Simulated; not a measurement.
# Sn2Se2, a composed functional: a self-consistent calculation at fixed positions

Program: an electronic-structure code (development build), plane waves with its own PAW datasets. The cell matches entry 9008296 of the Crystallography Open Database, at 0.999 times its volume per atom.

## Input

Lengths are in Å, energies in eV and positions fractional. Keys for the starting density, mixing and convergence are left out.

```yaml
crystal:
  lattice:
    - [2.15402333, 5.84984758, 0.0]
    - [2.15402333, -5.84984758, 0.0]
    - [0.0, 0.0, -4.31604303]
  atoms:
    - { symbol: Sn, position: [0.12, 0.88, 0.75] }
    - { symbol: Sn, position: [0.88, 0.12, 0.25] }
    - { symbol: Se, position: [0.356, 0.644, 0.75] }
    - { symbol: Se, position: [0.644, 0.356, 0.25] }
kpoints:
  mp_grid: { grid: [5, 5, 4], shift: [0.0, 0.0, 0.5] }
magnetization:
  spin_polarized: false
scf:
  occupations: { method: fermi_dirac, width: 0.0275 }
  lower_state_search: "off"
hamiltonian:
  pseudopotentials: { kind: paw }
  xc: { exchange: r2scan, correlation: pbe }
basis:
  ecutwfc: 500
```

## Result

- Free energy: -23033.4125 eV per cell, -5758.3531 eV per atom (its zero depends on the PAW datasets)
- Energy extrapolated to zero smearing: -23033.4125 eV per cell
- Valence electrons: 60
- k-points at the start of the run: 18
- Spin: not polarised

Electrons near each atom are the smooth valence density's integral over a sphere (radii in Å: Sn 1.40, Se 1.40). The spheres may overlap, only waves up to 11 Å⁻¹ are summed, and the values aren't ionic charges.

| Atom | Electrons |
|---|---|
| Sn 1 | 11.96 |
| Sn 2 | 11.96 |
| Se 3 | 15.01 |
| Se 4 | 15.01 |

Long-wave Fourier components of the smooth valence density, as its integral over the cell times exp(-iG·r), in electrons:

| h k l | d, Å | Re | Im |
|---|---|---|---|
| 1 -1 0 | 5.850 | -5.24 | 0.00 |
| 0 1 0 | 4.043 | -1.25 | 0.00 |
| 1 0 0 | 4.043 | -1.25 | 0.00 |
| 1 -1 1 | 3.473 | -5.11 | 0.00 |
| 1 -1 -1 | 3.473 | 5.11 | 0.00 |
| 0 1 1 | 2.950 | -27.9 | 0.00 |
| 0 1 -1 | 2.950 | 27.9 | 0.00 |
| 1 0 1 | 2.950 | 27.9 | 0.00 |
| 1 0 -1 | 2.950 | -27.9 | 0.00 |
| 2 -2 0 | 2.925 | -34.6 | 0.00 |
| 1 -2 0 | 2.891 | 9.51 | 0.00 |
| 2 -1 0 | 2.891 | 9.51 | 0.00 |
| 2 -2 1 | 2.421 | 10.3 | 0.00 |
| 2 -2 -1 | 2.421 | -10.3 | 0.00 |

This state isn't known to be the ground state.
